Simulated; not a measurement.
# Ag2AsKO4, a composed functional: a self-consistent calculation at fixed positions

Program: an electronic-structure code (development build), plane waves with its own PAW datasets. The cell is a slab in vacuum. It was generated, and needn't be a real material.

## Input

Lengths are in Å, energies in eV and positions fractional. Keys for the starting density, mixing and convergence are left out.

```yaml
crystal:
  lattice:
    - [5.426767, 0.0, 0.0]
    - [-2.43667, 5.070521, 0.0]
    - [0.0, 0.0, 16.31048]
  atoms:
    - { symbol: Ag, position: [0.83426, 0.195229, 0.034422] }
    - { symbol: Ag, position: [0.526869, 0.498406, 0.186795] }
    - { symbol: As, position: [0.177121, 0.835231, 0.103943] }
    - { symbol: K, position: [0.867086, 0.126059, 0.265021] }
    - { symbol: O, position: [0.312513, 0.013865, 0.033937] }
    - { symbol: O, position: [0.324466, 0.023089, 0.195873] }
    - { symbol: O, position: [0.176046, 0.540103, 0.119406] }
    - { symbol: O, position: [0.890181, 0.832603, 0.10677] }
kpoints:
  mp_grid: { grid: [4, 4, 1], shift: [0.0, 0.5, 0.0] }
magnetization:
  spin_polarized: false
scf:
  occupations: { method: fermi_dirac, width: 0.0925 }
  lower_state_search: "off"
hamiltonian:
  pseudopotentials: { kind: paw }
  xc: { exchange: r2scan, correlation: pbesol }
basis:
  ecutwfc: 500
```

## Result

- Free energy: -23914.8405 eV per cell, -2989.3551 eV per atom (its zero depends on the PAW datasets)
- Energy extrapolated to zero smearing: -23914.8404 eV per cell
- Valence electrons: 86
- k-points at the start of the run: 8
- Spin: not polarised

Electrons near each atom are the smooth valence density's integral over a sphere (radii in Å: Ag 1.40, As 1.40, K 1.40, O 0.95). The spheres may overlap, only waves up to 11 Å⁻¹ are summed, and the values aren't ionic charges.

| Atom | Electrons |
|---|---|
| Ag 1 | 17.73 |
| Ag 2 | 17.84 |
| As 3 | 18.08 |
| K 4 | 7.80 |
| O 5 | 6.06 |
| O 6 | 5.68 |
| O 7 | 5.79 |
| O 8 | 5.96 |

Long-wave Fourier components of the smooth valence density, as its integral over the cell times exp(-iG·r), in electrons:

| h k l | d, Å | Re | Im |
|---|---|---|---|
| 0 0 1 | 16.311 | 53.5 | -53.5 |
| 0 0 2 | 8.155 | 1.86 | -50.0 |
| 0 0 3 | 5.437 | -11.4 | -18.4 |
| 0 1 0 | 5.071 | 9.12 | -4.70 |
| 1 0 0 | 4.891 | 4.27 | -1.10 |
| 0 1 1 | 4.842 | 10.3 | -1.39 |
| 0 1 -1 | 4.842 | 7.87 | -2.44 |
| 1 0 1 | 4.685 | 4.56 | 1.24 |
| 1 0 -1 | 4.685 | 10.9 | -5.67 |
| 1 -1 0 | 4.675 | -3.40 | -2.58 |
| 1 -1 1 | 4.494 | -13.7 | -9.70 |
| 1 -1 -1 | 4.494 | -5.74 | 3.11 |
| 0 1 2 | 4.306 | 23.0 | -3.62 |
| 0 1 -2 | 4.306 | 3.93 | -5.42 |

This state isn't known to be the ground state.
